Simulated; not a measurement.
# Pr4Sn2Zn10, r2SCAN: a self-consistent calculation at fixed positions

Program: an electronic-structure code (development build), plane waves with its own PAW datasets. The cell is strained, with displaced atoms. It was generated, and needn't be a real material.

## Input

Lengths are in Å, energies in eV and positions fractional. Keys for the starting density, mixing and convergence are left out.

```yaml
crystal:
  lattice:
    - [4.446356, 0.073476, -0.053559]
    - [2.087211, -8.158237, -0.365102]
    - [0.108596, -0.370704, -9.271519]
  atoms:
    - { symbol: Pr, position: [0.787287, 0.428213, 0.735533] }
    - { symbol: Pr, position: [0.210367, 0.571716, 0.260691] }
    - { symbol: Pr, position: [0.146385, 0.999493, 0.025452] }
    - { symbol: Pr, position: [0.977399, 0.013478, 0.492202] }
    - { symbol: Sn, position: [0.401907, 0.111137, 0.748452] }
    - { symbol: Sn, position: [0.581302, 0.877474, 0.237601] }
    - { symbol: Zn, position: [0.182875, 0.59704, 0.909397] }
    - { symbol: Zn, position: [0.881283, 0.379155, 0.396836] }
    - { symbol: Zn, position: [0.81457, 0.345756, 0.095729] }
    - { symbol: Zn, position: [0.07554, 0.663365, 0.629678] }
    - { symbol: Zn, position: [0.339695, 0.317859, 0.969314] }
    - { symbol: Zn, position: [0.633434, 0.70521, 0.482761] }
    - { symbol: Zn, position: [0.66628, 0.673206, 0.007065] }
    - { symbol: Zn, position: [0.376416, 0.305767, 0.526835] }
    - { symbol: Zn, position: [0.661886, 0.778356, 0.767194] }
    - { symbol: Zn, position: [0.355341, 0.228059, 0.269165] }
kpoints:
  mp_grid: { grid: [4, 3, 2], shift: [0.5, 0.5, 0.0] }
magnetization:
  spin_polarized: false
scf:
  occupations: { method: fermi_dirac }
  lower_state_search: standard
hamiltonian:
  pseudopotentials: { kind: paw }
  xc: r2scan
basis:
  ecutwfc: 500
```

## Result

- Free energy: -73127.5742 eV per cell, -4570.4734 eV per atom (its zero depends on the PAW datasets)
- Energy extrapolated to zero smearing: -73126.9090 eV per cell
- Valence electrons: 200
- k-points at the start of the run: 12
- Spin: not polarised

Electrons near each atom are the smooth valence density's integral over a sphere (radii in Å: Pr 1.40, Sn 1.40, Zn 1.40). The spheres may overlap, only waves up to 11 Å⁻¹ are summed, and the values aren't ionic charges.

| Atom | Electrons |
|---|---|
| Pr 1 | 10.46 |
| Pr 2 | 10.44 |
| Pr 3 | 10.47 |
| Pr 4 | 10.32 |
| Sn 5 | 12.44 |
| Sn 6 | 12.48 |
| Zn 7 | 11.49 |
| Zn 8 | 11.48 |
| Zn 9 | 11.27 |
| Zn 10 | 11.50 |
| Zn 11 | 11.47 |
| Zn 12 | 11.38 |
| Zn 13 | 11.47 |
| Zn 14 | 11.50 |
| Zn 15 | 11.43 |
| Zn 16 | 11.33 |

Long-wave Fourier components of the smooth valence density, as its integral over the cell times exp(-iG·r), in electrons:

| h k l | d, Å | Re | Im |
|---|---|---|---|
| 0 0 1 | 9.246 | 0.89 | 1.10 |
| 0 1 0 | 8.171 | -22.0 | -1.32 |
| 0 1 1 | 6.387 | -13.9 | -1.49 |
| 0 1 -1 | 5.889 | 7.71 | 3.84 |
| 0 0 2 | 4.623 | 7.41 | 1.52 |
| 1 0 0 | 4.326 | -11.9 | -2.91 |
| 1 1 0 | 4.251 | -36.1 | -4.71 |
| 0 1 2 | 4.173 | -8.07 | -9.74 |
| 0 2 0 | 4.086 | -22.8 | 1.09 |
| 1 1 1 | 3.931 | -6.44 | -10.8 |
| 1 0 1 | 3.923 | -5.45 | -6.60 |
| 1 0 -1 | 3.913 | -5.53 | -8.39 |
| 0 1 -2 | 3.890 | -11.7 | 3.26 |
| 0 2 1 | 3.855 | 26.2 | -2.16 |

This state isn't known to be the ground state.
